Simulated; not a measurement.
# Au4P8Ba2, PBE: a self-consistent calculation at fixed positions

Program: an electronic-structure code (development build), plane waves with its own PAW datasets. The cell is a crystal's, with a point defect. It was generated, and needn't be a real material.

## Input

Lengths are in Å, energies in eV and positions fractional. Keys for the starting density, mixing and convergence are left out.

```yaml
crystal:
  lattice:
    - [-3.304124, 4.538864, -0.00487]
    - [3.320876, 0.000314, 11.167369]
    - [3.2282, 4.483061, 0.027777]
  atoms:
    - { symbol: Au, position: [0.283316, 0.571776, 0.947953] }
    - { symbol: Au, position: [0.969083, 0.927742, 0.277115] }
    - { symbol: Au, position: [0.713932, 0.43513, 0.032901] }
    - { symbol: P, position: [0.032858, 0.078429, 0.711862] }
    - { symbol: Ba, position: [0.138447, 0.255643, 0.124295] }
    - { symbol: Ba, position: [0.889261, 0.752154, 0.855741] }
    - { symbol: P, position: [0.130408, 0.596064, 0.393525] }
    - { symbol: P, position: [0.472989, 0.593172, 0.518093] }
    - { symbol: P, position: [0.508338, 0.906354, 0.477725] }
    - { symbol: P, position: [0.391911, 0.899698, 0.136212] }
    - { symbol: P, position: [0.886693, 0.4081, 0.598742] }
    - { symbol: P, position: [0.530516, 0.4129, 0.501838] }
    - { symbol: P, position: [0.505623, 0.091467, 0.507123] }
    - { symbol: Au, position: [0.598151, 0.097993, 0.875291] }
kpoints:
  mp_grid: { grid: [4, 2, 4], shift: [0.0, 0.5, 0.5] }
magnetization:
  spin_polarized: false
scf:
  occupations: { method: cold, width: 0.0377 }
  lower_state_search: "off"
hamiltonian:
  pseudopotentials: { kind: paw }
  xc: pbe
total_charge: 2
basis:
  ecutwfc: 420
```

## Result

- Free energy: -70564.8323 eV per cell, -5040.3452 eV per atom (its zero depends on the PAW datasets)
- Energy extrapolated to zero smearing: -70564.8322 eV per cell
- Valence electrons: 134
- k-points at the start of the run: 16
- Spin: not polarised

Electrons near each atom are the smooth valence density's integral over a sphere (radii in Å: Au 1.40, P 1.39, Ba 1.40). The spheres may overlap, only waves up to 11 Å⁻¹ are summed, and the values aren't ionic charges.

| Atom | Electrons |
|---|---|
| Au 1 | 17.96 |
| Au 2 | 17.84 |
| Au 3 | 17.86 |
| P 4 | 4.22 |
| Ba 5 | 7.28 |
| Ba 6 | 7.27 |
| P 7 | 4.58 |
| P 8 | 4.84 |
| P 9 | 4.69 |
| P 10 | 4.63 |
| P 11 | 4.60 |
| P 12 | 4.65 |
| P 13 | 4.58 |
| Au 14 | 17.96 |

Long-wave Fourier components of the smooth valence density, as its integral over the cell times exp(-iG·r), in electrons:

| h k l | d, Å | Re | Im |
|---|---|---|---|
| 0 1 0 | 11.150 | -2.06 | -0.95 |
| 0 2 0 | 5.575 | 35.0 | -2.37 |
| 1 -1 0 | 5.193 | -5.68 | -3.40 |
| 1 0 0 | 5.181 | -3.04 | 8.56 |
| 0 1 1 | 5.121 | -9.58 | -12.2 |
| 0 0 1 | 5.096 | 29.6 | -1.33 |
| 1 0 1 | 4.510 | -10.6 | -14.0 |
| 1 -2 0 | 4.344 | 10.1 | -13.3 |
| 1 1 0 | 4.323 | 17.7 | 18.8 |
| 0 2 1 | 4.310 | 36.2 | -13.5 |
| 0 1 -1 | 4.265 | -20.4 | -0.27 |
| 1 1 1 | 4.189 | -3.85 | -3.96 |
| 1 -1 1 | 4.174 | -16.7 | -19.9 |
| 0 3 0 | 3.717 | -7.87 | 0.66 |

This state isn't known to be the ground state.
